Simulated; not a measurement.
# SiBa2C2, PBE: a self-consistent calculation at fixed positions

Program: an electronic-structure code (development build), plane waves with its own PAW datasets. The cell is a known structure type with other elements put in, then strained and with its atoms displaced. It was generated, and needn't be a real material.

## Input

Lengths are in Å, energies in eV and positions fractional. Keys for the starting density, mixing and convergence are left out.

```yaml
crystal:
  lattice:
    - [-0.004833, 3.937607, -0.01133]
    - [3.955963, -0.004833, -0.009253]
    - [1.990413, 1.984568, -6.332482]
  atoms:
    - { symbol: Si, position: [0.988183, 0.981166, 0.985078] }
    - { symbol: Ba, position: [0.332533, 0.365302, 0.288256] }
    - { symbol: Ba, position: [0.622111, 0.634917, 0.716254] }
    - { symbol: C, position: [0.147831, 0.143709, 0.734812] }
    - { symbol: C, position: [0.87076, 0.898146, 0.280227] }
kpoints:
  mp_grid: { grid: [5, 5, 3], shift: [0.0, 0.0, 0.5] }
magnetization:
  spin_polarized: false
scf:
  occupations: { method: fermi_dirac }
  lower_state_search: "off"
hamiltonian:
  pseudopotentials: { kind: paw }
  xc: pbe
basis:
  ecutwfc: 420
```

## Result

- Free energy: -13033.5368 eV per cell, -2606.7074 eV per atom (its zero depends on the PAW datasets)
- Energy extrapolated to zero smearing: -13033.4996 eV per cell
- Valence electrons: 32
- k-points at the start of the run: 38
- Spin: not polarised

Electrons near each atom are the smooth valence density's integral over a sphere (radii in Å: Si 1.40, Ba 1.40, C 1.06). The spheres may overlap, only waves up to 11 Å⁻¹ are summed, and the values aren't ionic charges.

| Atom | Electrons |
|---|---|
| Si 1 | 4.40 |
| Ba 2 | 7.52 |
| Ba 3 | 7.52 |
| C 4 | 3.95 |
| C 5 | 3.65 |

Long-wave Fourier components of the smooth valence density, as its integral over the cell times exp(-iG·r), in electrons:

| h k l | d, Å | Re | Im |
|---|---|---|---|
| 0 0 1 | 6.322 | -1.48 | 0.36 |
| 0 1 1 | 3.780 | -0.45 | -0.13 |
| 0 1 0 | 3.770 | -0.41 | -0.40 |
| 1 0 1 | 3.766 | -0.35 | -0.87 |
| 1 0 0 | 3.753 | -0.28 | -1.00 |
| 0 0 2 | 3.161 | -10.9 | 0.94 |
| 0 1 2 | 2.891 | 2.75 | 1.09 |
| 1 0 2 | 2.886 | 2.73 | 1.55 |
| 0 1 -1 | 2.878 | 2.82 | 0.32 |
| 1 0 -1 | 2.869 | 2.64 | 0.84 |
| 1 -1 0 | 2.794 | 11.3 | 1.11 |
| 1 1 1 | 2.787 | 11.1 | -0.11 |
| 1 1 2 | 2.557 | -1.61 | 0.39 |
| 1 -1 1 | 2.556 | -0.43 | 0.05 |

This state isn't known to be the ground state.
